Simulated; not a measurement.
# Pb2O9F, r2SCAN: a self-consistent calculation at fixed positions

Program: an electronic-structure code (development build), plane waves with its own PAW datasets. The cell is a crystal's, with a point defect. It was generated, and needn't be a real material.

## Input

Lengths are in Å, energies in eV and positions fractional. Keys for the starting density, mixing and convergence are left out.

```yaml
crystal:
  lattice:
    - [-5.099035, 0.00312, -0.00039]
    - [0.00037, -0.05266, 4.80635]
    - [-0.004359, 7.274755, 2.322399]
  atoms:
    - { symbol: Pb, position: [0.006815, 0.146886, 0.754718] }
    - { symbol: Pb, position: [0.009894, 0.84625, 0.249075] }
    - { symbol: O, position: [0.506019, 0.265164, 0.751032] }
    - { symbol: O, position: [0.478789, 0.028408, 0.240286] }
    - { symbol: O, position: [0.294375, 0.673336, 0.630727] }
    - { symbol: O, position: [0.698121, 0.307195, 0.373397] }
    - { symbol: O, position: [0.707292, 0.674445, 0.61918] }
    - { symbol: O, position: [0.291245, 0.290858, 0.37181] }
    - { symbol: O, position: [0.502144, 0.521649, 0.679719] }
    - { symbol: O, position: [0.501848, 0.201903, 0.33174] }
    - { symbol: F, position: [0.746932, 0.780781, 0.983293] }
    - { symbol: O, position: [0.995015, 0.288819, 0.997575] }
kpoints:
  mp_grid: { grid: [4, 4, 3], shift: [0.0, 0.5, 0.0] }
magnetization:
  spin_polarized: false
scf:
  occupations: { method: fermi_dirac }
  lower_state_search: "off"
hamiltonian:
  pseudopotentials: { kind: paw }
  xc: r2scan
basis:
  ecutwfc: 500
```

## Result

- Free energy: -29738.2198 eV per cell, -2478.1850 eV per atom (its zero depends on the PAW datasets)
- Energy extrapolated to zero smearing: -29738.1226 eV per cell
- Valence electrons: 89
- k-points at the start of the run: 24
- Spin: not polarised

Electrons near each atom are the smooth valence density's integral over a sphere (radii in Å: Pb 1.40, O 0.95, F 0.96). The spheres may overlap, only waves up to 11 Å⁻¹ are summed, and the values aren't ionic charges.

| Atom | Electrons |
|---|---|
| Pb 1 | 11.86 |
| Pb 2 | 11.72 |
| O 3 | 6.15 |
| O 4 | 6.02 |
| O 5 | 5.91 |
| O 6 | 6.11 |
| O 7 | 5.90 |
| O 8 | 6.07 |
| O 9 | 6.85 |
| O 10 | 7.03 |
| F 11 | 6.66 |
| O 12 | 5.49 |

Long-wave Fourier components of the smooth valence density, as its integral over the cell times exp(-iG·r), in electrons:

| h k l | d, Å | Re | Im |
|---|---|---|---|
| 0 0 1 | 7.300 | -7.51 | 0.93 |
| 1 0 0 | 5.099 | 0.19 | 5.19 |
| 0 1 0 | 4.595 | 5.12 | -9.50 |
| 0 1 1 | 4.535 | 9.06 | -8.80 |
| 1 0 1 | 4.183 | 11.8 | 6.29 |
| 1 0 -1 | 4.178 | 14.9 | 6.15 |
| 0 0 2 | 3.650 | -21.4 | 1.62 |
| 0 1 -1 | 3.458 | 6.01 | 13.3 |
| 1 -1 0 | 3.414 | 15.1 | -4.98 |
| 1 1 0 | 3.413 | 3.53 | 4.08 |
| 1 1 1 | 3.389 | 6.74 | 4.39 |
| 1 -1 -1 | 3.388 | 19.7 | -2.80 |
| 0 1 2 | 3.382 | 8.35 | 13.5 |
| 1 0 2 | 2.970 | 1.53 | 7.79 |

This state isn't known to be the ground state.
